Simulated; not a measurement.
# Si2S2Hf2, PBE: a self-consistent calculation at fixed positions

Program: an electronic-structure code (development build), plane waves with its own PAW datasets. The cell is strained, with displaced atoms. It was generated, and needn't be a real material.

## Input

Lengths are in Å, energies in eV and positions fractional. Keys for the starting density, mixing and convergence are left out.

```yaml
crystal:
  lattice:
    - [3.462068, 0.042171, 0.029699]
    - [0.042171, 3.580581, 0.077925]
    - [0.067499, 0.177102, 7.745186]
  atoms:
    - { symbol: Si, position: [0.027604, 0.004787, 0.996667] }
    - { symbol: Si, position: [0.489292, 0.463691, 0.013633] }
    - { symbol: S, position: [0.905382, 0.552069, 0.612828] }
    - { symbol: S, position: [0.456096, 0.997283, 0.389129] }
    - { symbol: Hf, position: [0.020141, 0.503389, 0.265467] }
    - { symbol: Hf, position: [0.515783, 0.011906, 0.745049] }
kpoints:
  mp_grid: { grid: [5, 5, 3], shift: [0.5, 0.0, 0.5] }
magnetization:
  spin_polarized: false
scf:
  occupations: { method: fermi_dirac }
  lower_state_search: "off"
hamiltonian:
  pseudopotentials: { kind: paw }
  xc: pbe
basis:
  ecutwfc: 420
```

## Result

- Free energy: -34523.8706 eV per cell, -5753.9784 eV per atom (its zero depends on the PAW datasets)
- Energy extrapolated to zero smearing: -34523.8614 eV per cell
- Valence electrons: 72
- k-points at the start of the run: 38
- Spin: not polarised

Electrons near each atom are the smooth valence density's integral over a sphere (radii in Å: Si 1.40, S 1.32, Hf 1.40). The spheres may overlap, only waves up to 11 Å⁻¹ are summed, and the values aren't ionic charges.

| Atom | Electrons |
|---|---|
| Si 1 | 3.89 |
| Si 2 | 3.89 |
| S 3 | 5.57 |
| S 4 | 5.53 |
| Hf 5 | 24.20 |
| Hf 6 | 24.25 |

Long-wave Fourier components of the smooth valence density, as the integral over the cell of the density times exp(-iG·r), in electrons:

| h k l | d, Å | Re | Im |
|---|---|---|---|
| 0 0 1 | 7.739 | -4.49 | -0.06 |
| 0 0 2 | 3.869 | -34.7 | 2.36 |
| 0 1 0 | 3.577 | 0.17 | -0.32 |
| 1 0 0 | 3.461 | -0.51 | 0.02 |
| 0 1 1 | 3.303 | 2.24 | 31.9 |
| 0 1 -1 | 3.194 | -0.03 | -33.6 |
| 1 0 1 | 3.179 | -6.57 | -33.1 |
| 1 0 -1 | 3.140 | 4.77 | 31.3 |
| 0 1 2 | 2.687 | 0.40 | 1.07 |
| 1 0 2 | 2.601 | 2.42 | 0.79 |
| 0 0 3 | 2.580 | 8.97 | -0.72 |
| 0 1 -2 | 2.571 | -0.59 | 0.74 |
| 1 0 -2 | 2.559 | -1.91 | -0.35 |
| 1 1 0 | 2.517 | -32.5 | 3.95 |

This state isn't known to be the ground state.
